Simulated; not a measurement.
# S4Ge2, a composed functional: a self-consistent calculation at fixed positions

Program: an electronic-structure code (development build), plane waves with its own PAW datasets. The cell is disordered. It was generated, and needn't be a real material.

## Input

Lengths are in Å, energies in eV and positions fractional. Keys for the starting density, mixing and convergence are left out.

```yaml
crystal:
  lattice:
    - [5.609079, 0.821572, -0.439309]
    - [0.380736, 4.341458, 0.872362]
    - [0.706726, 0.529334, 5.8272]
  atoms:
    - { symbol: S, position: [0.535675, 0.275531, 0.063788] }
    - { symbol: S, position: [0.836046, 0.662294, 0.14902] }
    - { symbol: S, position: [0.998491, 0.368406, 0.791185] }
    - { symbol: S, position: [0.423156, 0.91618, 0.775516] }
    - { symbol: Ge, position: [0.848989, 0.027513, 0.486281] }
    - { symbol: Ge, position: [0.349344, 0.719998, 0.355293] }
kpoints:
  mp_grid: { grid: [3, 4, 3], shift: [0.5, 0.0, 0.0] }
magnetization:
  spin_polarized: false
scf:
  occupations: { method: fermi_dirac }
  lower_state_search: "off"
hamiltonian:
  pseudopotentials: { kind: paw }
  xc: { exchange: rpw86, correlation: lyp }
basis:
  ecutwfc: 420
```

## Result

- Free energy: -12319.6070 eV per cell, -2053.2678 eV per atom (its zero depends on the PAW datasets)
- Energy extrapolated to zero smearing: -12319.5338 eV per cell
- Valence electrons: 52
- k-points at the start of the run: 19
- Spin: not polarised

Electrons near each atom are the smooth valence density's integral over a sphere (radii in Å: S 1.32, Ge 1.40). The spheres may overlap, only waves up to 11 Å⁻¹ are summed, and the values aren't ionic charges.

| Atom | Electrons |
|---|---|
| S 1 | 4.99 |
| S 2 | 5.02 |
| S 3 | 4.97 |
| S 4 | 4.97 |
| Ge 5 | 12.39 |
| Ge 6 | 12.34 |

Long-wave Fourier components of the smooth valence density, as its integral over the cell times exp(-iG·r), in electrons:

| h k l | d, Å | Re | Im |
|---|---|---|---|
| 0 0 1 | 5.637 | -10.5 | -7.03 |
| 1 0 0 | 5.558 | -1.55 | 2.95 |
| 0 1 0 | 4.162 | 6.92 | 7.54 |
| 1 0 -1 | 3.972 | -2.52 | -5.77 |
| 1 0 1 | 3.944 | -5.82 | 3.64 |
| 0 1 1 | 3.931 | -1.05 | -3.38 |
| 1 1 0 | 3.714 | 10.8 | 0.70 |
| 1 1 1 | 3.537 | -11.4 | -12.5 |
| 1 -1 0 | 3.047 | -5.95 | 12.8 |
| 0 1 -1 | 2.966 | -17.9 | -7.81 |
| 1 -1 -1 | 2.959 | -1.75 | -15.5 |
| 0 0 2 | 2.818 | 3.48 | 8.52 |
| 1 1 -1 | 2.795 | -14.5 | 5.42 |
| 2 0 0 | 2.779 | -1.36 | 20.3 |

This state isn't known to be the ground state.
